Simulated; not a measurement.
# As2Co2Li2, a composed functional: a self-consistent calculation at fixed positions

Program: an electronic-structure code (development build), plane waves with its own PAW datasets. The cell is a known structure type with other elements put in, then strained and with its atoms displaced. It was generated, and needn't be a real material.

## Input

Lengths are in Å, energies in eV and positions fractional. Keys for the starting density, mixing and convergence are left out.

```yaml
crystal:
  lattice:
    - [3.765352, 0.027612, -0.000961]
    - [0.027612, 3.907735, 0.055185]
    - [-0.001611, 0.092494, 6.139564]
  atoms:
    - { symbol: As, position: [0.17521, 0.286234, 0.251691] }
    - { symbol: As, position: [0.736178, 0.791484, 0.783485] }
    - { symbol: Co, position: [0.766699, 0.202834, 0.996564] }
    - { symbol: Co, position: [0.239222, 0.696806, 0.016319] }
    - { symbol: Li, position: [0.244039, 0.217944, 0.63436] }
    - { symbol: Li, position: [0.730865, 0.762841, 0.357408] }
kpoints:
  mp_grid: { grid: [5, 5, 3], shift: [0.0, 0.0, 0.0] }
magnetization:
  spin_polarized: false
scf:
  occupations: { method: fermi_dirac, width: 0.0733 }
  lower_state_search: "off"
hamiltonian:
  pseudopotentials: { kind: paw }
  xc:
    exchange: { pbe: { weight: 1.0, kappa: 0.816, mu: 0.2579 } }
    correlation: { pbe: { weight: 1.0, beta: 0.0859 } }
basis:
  ecutwfc: 420
```

## Result

- Free energy: -20427.3821 eV per cell, -3404.5637 eV per atom (its zero depends on the PAW datasets)
- Energy extrapolated to zero smearing: -20427.3392 eV per cell
- Valence electrons: 70
- k-points at the start of the run: 38
- Spin: not polarised

Electrons near each atom are the smooth valence density's integral over a sphere (radii in Å: As 1.40, Co 1.39, Li 1.40). The spheres may overlap, only waves up to 11 Å⁻¹ are summed, and the values aren't ionic charges.

| Atom | Electrons |
|---|---|
| As 1 | 14.41 |
| As 2 | 14.46 |
| Co 3 | 17.05 |
| Co 4 | 16.97 |
| Li 5 | 2.84 |
| Li 6 | 2.77 |

Long-wave Fourier components of the smooth valence density, as its integral over the cell times exp(-iG·r), in electrons:

| h k l | d, Å | Re | Im |
|---|---|---|---|
| 0 0 1 | 6.138 | 30.7 | -1.66 |
| 0 1 0 | 3.906 | 0.49 | -0.24 |
| 1 0 0 | 3.765 | 6.46 | 1.13 |
| 0 1 1 | 3.340 | -16.3 | 7.94 |
| 0 1 -1 | 3.253 | 15.6 | -3.65 |
| 1 0 -1 | 3.211 | 20.4 | 7.87 |
| 1 0 1 | 3.208 | -16.1 | -3.07 |
| 0 0 2 | 3.069 | 5.03 | 2.32 |
| 1 1 0 | 2.731 | 0.87 | 5.89 |
| 1 -1 0 | 2.692 | -3.02 | 17.1 |
| 1 1 1 | 2.513 | 19.1 | 6.60 |
| 1 -1 -1 | 2.484 | -25.1 | 5.78 |
| 1 1 -1 | 2.477 | 24.7 | 7.88 |
| 0 1 2 | 2.448 | -4.22 | 1.87 |

This state isn't known to be the ground state.
